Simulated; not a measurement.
# Sr4Mn2O6I2, a composed functional: a self-consistent calculation at fixed positions

Program: an electronic-structure code (development build), plane waves with its own PAW datasets. The cell is a known structure type with other elements put in, at an estimated volume. It was generated, and needn't be a real material.

## Input

Lengths are in Å, energies in eV and positions fractional. Keys for the starting density, mixing and convergence are left out.

```yaml
crystal:
  lattice:
    - [4.057347, 0.0, 0.0]
    - [0.0, 4.057347, 0.0]
    - [0.0, 0.0, 15.587419]
  atoms:
    - { symbol: Sr, position: [0.25, 0.25, 0.0913] }
    - { symbol: Sr, position: [0.75, 0.75, 0.9087] }
    - { symbol: Sr, position: [0.25, 0.25, 0.344] }
    - { symbol: Sr, position: [0.75, 0.75, 0.656] }
    - { symbol: Mn, position: [0.75, 0.75, 0.2126] }
    - { symbol: Mn, position: [0.25, 0.25, 0.7874] }
    - { symbol: O, position: [0.75, 0.25, 0.2311] }
    - { symbol: O, position: [0.25, 0.75, 0.2311] }
    - { symbol: O, position: [0.25, 0.75, 0.7689] }
    - { symbol: O, position: [0.75, 0.25, 0.7689] }
    - { symbol: O, position: [0.75, 0.75, 0.0759] }
    - { symbol: O, position: [0.25, 0.25, 0.9241] }
    - { symbol: I, position: [0.75, 0.75, 0.42521] }
    - { symbol: I, position: [0.25, 0.25, 0.57479] }
kpoints:
  mp_grid: { grid: [5, 5, 2], shift: [0.0, 0.0, 0.5] }
magnetization:
  spin_polarized: false
scf:
  occupations: { method: fermi_dirac }
  lower_state_search: "off"
hamiltonian:
  pseudopotentials: { kind: paw }
  xc:
    exchange: { pbe: { weight: 1.0, kappa: 1.199, mu: 0.2783 } }
    correlation: { pbe: { weight: 1.0, beta: 0.0853 } }
basis:
  ecutwfc: 420
```

## Result

- Free energy: -40741.4875 eV per cell, -2910.1063 eV per atom (its zero depends on the PAW datasets)
- Energy extrapolated to zero smearing: -40741.2557 eV per cell
- Valence electrons: 140
- k-points at the start of the run: 6
- Spin: not polarised

Electrons near each atom are the smooth valence density's integral over a sphere (radii in Å: Sr 1.40, Mn 1.40, O 0.95, I 1.40). The spheres may overlap, only waves up to 11 Å⁻¹ are summed, and the values aren't ionic charges.

| Atom | Electrons |
|---|---|
| Sr 1 | 7.96 |
| Sr 2 | 7.96 |
| Sr 3 | 8.10 |
| Sr 4 | 8.10 |
| Mn 5 | 14.56 |
| Mn 6 | 14.56 |
| O 7 | 5.61 |
| O 8 | 5.61 |
| O 9 | 5.61 |
| O 10 | 5.61 |
| O 11 | 5.55 |
| O 12 | 5.55 |
| I 13 | 15.28 |
| I 14 | 15.28 |

Long-wave Fourier components of the smooth valence density, as its integral over the cell times exp(-iG·r), in electrons:

| h k l | d, Å | Re | Im |
|---|---|---|---|
| 0 0 1 | 15.587 | -3.87 | 0.00 |
| 0 0 2 | 7.794 | -22.0 | 0.00 |
| 0 0 3 | 5.196 | -15.3 | 0.00 |
| 0 1 1 | 3.926 | 22.2 | 0.00 |
| 0 1 -1 | 3.926 | -22.2 | 0.00 |
| 1 0 1 | 3.926 | 22.2 | 0.00 |
| 1 0 -1 | 3.926 | -22.2 | 0.00 |
| 0 0 4 | 3.897 | 4.71 | 0.00 |
| 0 1 2 | 3.599 | -0.16 | 0.00 |
| 0 1 -2 | 3.599 | 0.16 | 0.00 |
| 1 0 2 | 3.599 | -0.16 | 0.00 |
| 1 0 -2 | 3.599 | 0.16 | 0.00 |
| 0 1 3 | 3.198 | 2.54 | 0.00 |
| 0 1 -3 | 3.198 | -2.54 | 0.00 |

This state isn't known to be the ground state.
